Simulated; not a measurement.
# Cu2Cs6, revPBE with spin-orbit coupling: a self-consistent calculation at fixed positions

Program: an electronic-structure code (development build), plane waves with its own PAW datasets. The cell is a known structure type with other elements put in, then strained and with its atoms displaced. It was generated, and needn't be a real material.

## Input

Lengths are in Å, energies in eV and positions fractional. Keys for the starting density, mixing and convergence are left out.

```yaml
crystal:
  lattice:
    - [6.074051, -0.002962, 0.048517]
    - [-3.03959, 5.348946, 0.076647]
    - [0.086019, 0.206578, 11.002383]
  atoms:
    - { symbol: Cu, position: [0.326129, 0.658651, 0.252245] }
    - { symbol: Cu, position: [0.670531, 0.33743, 0.753565] }
    - { symbol: Cs, position: [0.008383, 0.999801, 0.249106] }
    - { symbol: Cs, position: [0.004297, 0.007088, 0.745264] }
    - { symbol: Cs, position: [0.331339, 0.674453, 0.581055] }
    - { symbol: Cs, position: [0.67351, 0.33867, 0.079885] }
    - { symbol: Cs, position: [0.331823, 0.654611, 0.917506] }
    - { symbol: Cs, position: [0.668414, 0.336885, 0.421554] }
kpoints:
  mp_grid: { grid: [4, 4, 2], shift: [0.0, 0.0, 0.5] }
magnetization:
  noncollinear: true
  spin_orbit: true
scf:
  occupations: { method: cold, width: 0.0109 }
hamiltonian:
  pseudopotentials: { kind: paw_fr }
  xc: revpbe
basis:
  ecutwfc: 420
```

## Result

- Free energy: -47345.6822 eV per cell, -5918.2103 eV per atom (its zero depends on the PAW datasets)
- Energy extrapolated to zero smearing: -47345.6822 eV per cell
- Valence electrons: 92
- k-points at the start of the run: 16
- Spin: spinor wavefunctions, with every site's spin moment under 0.01 μB

Electrons near each atom are the smooth valence density's integral over a sphere (radii in Å: Cu 1.40, Cs 1.40). The spheres may overlap, only waves up to 11 Å⁻¹ are summed, and the values aren't ionic charges.

| Atom | Electrons |
|---|---|
| Cu 1 | 18.18 |
| Cu 2 | 18.18 |
| Cs 3 | 6.70 |
| Cs 4 | 6.71 |
| Cs 5 | 6.70 |
| Cs 6 | 6.70 |
| Cs 7 | 6.71 |
| Cs 8 | 6.71 |

Long-wave Fourier components of the smooth valence density, as its integral over the cell times exp(-iG·r), in electrons:

| h k l | d, Å | Re | Im |
|---|---|---|---|
| 0 0 1 | 10.995 | -0.11 | 0.23 |
| 0 0 2 | 5.498 | -34.3 | 0.85 |
| 0 1 0 | 5.345 | -18.9 | -0.42 |
| 1 -1 0 | 5.284 | -17.2 | -0.20 |
| 1 0 0 | 5.277 | -15.9 | -0.56 |
| 0 1 1 | 4.880 | 19.2 | -0.46 |
| 1 0 1 | 4.819 | -21.0 | 0.16 |
| 1 -1 -1 | 4.771 | -19.7 | -0.08 |
| 1 -1 1 | 4.753 | 20.2 | -0.30 |
| 0 1 -1 | 4.737 | -20.7 | -1.13 |
| 1 0 -1 | 4.699 | 20.9 | 1.09 |
| 0 1 2 | 3.906 | 3.80 | -1.10 |
| 1 0 2 | 3.870 | 1.65 | -0.21 |
| 1 -1 -2 | 3.819 | 2.73 | 0.31 |

This state isn't known to be the ground state.
